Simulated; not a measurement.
# Zn8F15, PBE: a self-consistent calculation at fixed positions

Program: an electronic-structure code (development build), plane waves with its own PAW datasets. The cell is a crystal's, with a point defect. It was generated, and needn't be a real material.

## Input

Lengths are in Å, energies in eV and positions fractional. Keys for the starting density, mixing and convergence are left out.

```yaml
crystal:
  lattice:
    - [4.71718521, 4.71718521, 0.0]
    - [-4.71718521, 4.71718521, 0.0]
    - [0.0, 0.0, 6.22668447]
  atoms:
    - { symbol: Zn, position: [0.0, 0.007373856, 0.009405429], spin: 0.3333 }
    - { symbol: Zn, position: [0.0, 0.007373856, 0.490594571], spin: 0.3333 }
    - { symbol: Zn, position: [0.5, 0.5, 0.0] }
    - { symbol: Zn, position: [0.5, 0.5, 0.5] }
    - { symbol: Zn, position: [0.5, 0.0, 0.25] }
    - { symbol: Zn, position: [0.5, 0.0, 0.75] }
    - { symbol: Zn, position: [0.0, 0.5, 0.25] }
    - { symbol: Zn, position: [0.0, 0.488535187, 0.75], spin: 0.3333 }
    - { symbol: F, position: [0.304, 0.0, 0.0] }
    - { symbol: F, position: [0.304, 0.0, 0.5] }
    - { symbol: F, position: [0.804, 0.5, 0.0] }
    - { symbol: F, position: [0.804, 0.5, 0.5] }
    - { symbol: F, position: [0.696, 0.0, 0.0] }
    - { symbol: F, position: [0.696, 0.0, 0.5] }
    - { symbol: F, position: [0.196, 0.5, 0.0] }
    - { symbol: F, position: [0.196, 0.5, 0.5] }
    - { symbol: F, position: [0.5, 0.696, 0.25] }
    - { symbol: F, position: [0.5, 0.696, 0.75] }
    - { symbol: F, position: [0.0, 0.196, 0.25] }
    - { symbol: F, position: [0.0, 0.196, 0.75] }
    - { symbol: F, position: [0.5, 0.304, 0.25] }
    - { symbol: F, position: [0.5, 0.304, 0.75] }
    - { symbol: F, position: [0.0, 0.804, 0.25] }
kpoints:
  mp_grid: { grid: [3, 3, 3], shift: [0.0, 0.0, 0.0] }
magnetization:
  spin_polarized: true
scf:
  occupations: { method: fermi_dirac }
hamiltonian:
  pseudopotentials: { kind: paw }
  xc: pbe
basis:
  ecutwfc: 420
```

## Result

- Free energy: -38685.7023 eV per cell, -1681.9871 eV per atom (its zero depends on the PAW datasets)
- Energy extrapolated to zero smearing: -38685.6676 eV per cell
- Valence electrons: 201
- k-points at the start of the run: 8
- Spin: collinear, with every site's spin moment under 0.01 μB

Electrons near each atom are the smooth valence density's integral over a sphere (radii in Å: Zn 1.40, F 0.96). The spheres may overlap, only waves up to 11 Å⁻¹ are summed, and the values aren't ionic charges.

| Atom | Electrons |
|---|---|
| Zn 1 | 11.56 |
| Zn 2 | 11.56 |
| Zn 3 | 11.63 |
| Zn 4 | 11.63 |
| Zn 5 | 11.64 |
| Zn 6 | 11.63 |
| Zn 7 | 11.63 |
| Zn 8 | 11.55 |
| F 9 | 6.74 |
| F 10 | 6.74 |
| F 11 | 6.74 |
| F 12 | 6.74 |
| F 13 | 6.74 |
| F 14 | 6.74 |
| F 15 | 6.74 |
| F 16 | 6.74 |
| F 17 | 6.75 |
| F 18 | 6.75 |
| F 19 | 6.77 |
| F 20 | 6.74 |
| F 21 | 6.74 |
| F 22 | 6.75 |
| F 23 | 6.74 |

Long-wave Fourier components of the smooth valence density, as its integral over the cell times exp(-iG·r), in electrons:

| h k l | d, Å | Re | Im |
|---|---|---|---|
| 0 1 0 | 6.671 | -2.22 | -8.06 |
| 1 0 0 | 6.671 | -6.74 | 0.00 |
| 0 0 1 | 6.227 | 0.00 | -7.90 |
| 1 1 0 | 4.717 | -2.11 | -7.62 |
| 1 -1 0 | 4.717 | -2.11 | 7.62 |
| 0 1 1 | 4.552 | 6.64 | -3.23 |
| 0 1 -1 | 4.552 | -6.64 | 3.23 |
| 1 0 1 | 4.552 | 0.00 | -7.49 |
| 1 0 -1 | 4.552 | 0.00 | 7.49 |
| 1 1 1 | 3.760 | 6.28 | -3.05 |
| 1 1 -1 | 3.760 | -6.28 | 3.05 |
| 1 -1 1 | 3.760 | -6.28 | -3.05 |
| 1 -1 -1 | 3.760 | 6.28 | 3.05 |
| 0 2 0 | 3.336 | 84.7 | -3.96 |

This state isn't known to be the ground state.
